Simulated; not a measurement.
# La6S8, r2SCAN: a self-consistent calculation at fixed positions

Program: an electronic-structure code (development build), plane waves with its own PAW datasets. The cell is a known structure type with other elements put in, at an estimated volume. It was generated, and needn't be a real material.

## Input

Lengths are in Å, energies in eV and positions fractional. Keys for the starting density, mixing and convergence are left out.

```yaml
crystal:
  lattice:
    - [-4.099142, 4.099142, 4.099142]
    - [4.099142, -4.099142, 4.099142]
    - [4.099142, 4.099142, -4.099142]
  atoms:
    - { symbol: La, position: [0.25, 0.625, 0.375] }
    - { symbol: La, position: [0.375, 0.25, 0.625] }
    - { symbol: La, position: [0.75, 0.875, 0.125] }
    - { symbol: La, position: [0.125, 0.75, 0.875] }
    - { symbol: La, position: [0.625, 0.375, 0.25] }
    - { symbol: La, position: [0.875, 0.125, 0.75] }
    - { symbol: S, position: [0.1478, 0.1478, 0.1478] }
    - { symbol: S, position: [0.8522, 0.5, 0.0] }
    - { symbol: S, position: [0.5, 0.0, 0.3522] }
    - { symbol: S, position: [0.0, 0.8522, 0.5] }
    - { symbol: S, position: [0.3522, 0.5, 0.0] }
    - { symbol: S, position: [0.6478, 0.6478, 0.6478] }
    - { symbol: S, position: [0.0, 0.3522, 0.5] }
    - { symbol: S, position: [0.5, 0.0, 0.8522] }
kpoints:
  mp_grid: { grid: [3, 3, 3], shift: [0.0, 0.0, 0.0] }
magnetization:
  spin_polarized: false
scf:
  occupations: { method: cold, width: 0.0405 }
  lower_state_search: "off"
hamiltonian:
  pseudopotentials: { kind: paw }
  xc: r2scan
basis:
  ecutwfc: 500
```

## Result

- Free energy: -44865.2130 eV per cell, -3204.6581 eV per atom (its zero depends on the PAW datasets)
- Energy extrapolated to zero smearing: -44865.2125 eV per cell
- Valence electrons: 114
- k-points at the start of the run: 4
- Spin: not polarised

Electrons near each atom are the smooth valence density's integral over a sphere (radii in Å: La 1.40, S 1.32). The spheres may overlap, only waves up to 11 Å⁻¹ are summed, and the values aren't ionic charges.

| Atom | Electrons |
|---|---|
| La 1 | 8.39 |
| La 2 | 8.39 |
| La 3 | 8.39 |
| La 4 | 8.39 |
| La 5 | 8.39 |
| La 6 | 8.39 |
| S 7 | 5.62 |
| S 8 | 5.62 |
| S 9 | 5.62 |
| S 10 | 5.62 |
| S 11 | 5.62 |
| S 12 | 5.62 |
| S 13 | 5.62 |
| S 14 | 5.62 |

Long-wave Fourier components of the smooth valence density, as its integral over the cell times exp(-iG·r), in electrons:

| h k l | d, Å | Re | Im |
|---|---|---|---|
| 0 2 -1 | 3.347 | -1.40 | 7.39 |
| 1 1 0 | 3.347 | 1.40 | 7.39 |
| 1 1 -2 | 3.347 | -1.40 | -7.39 |
| 2 0 -1 | 3.347 | 1.40 | -7.39 |
| 0 1 1 | 3.347 | 1.40 | 7.39 |
| 0 1 -2 | 3.347 | 1.40 | 7.39 |
| 1 0 1 | 3.347 | 1.40 | 7.39 |
| 1 0 -2 | 3.347 | -1.40 | -7.39 |
| 1 -2 0 | 3.347 | 1.40 | 7.39 |
| 1 -2 1 | 3.347 | -1.40 | -7.39 |
| 2 -1 0 | 3.347 | -1.40 | 7.39 |
| 2 -1 -1 | 3.347 | -1.40 | 7.39 |
| 0 0 2 | 2.898 | -0.15 | 0.00 |
| 0 2 0 | 2.898 | -0.15 | 0.00 |

This state isn't known to be the ground state.
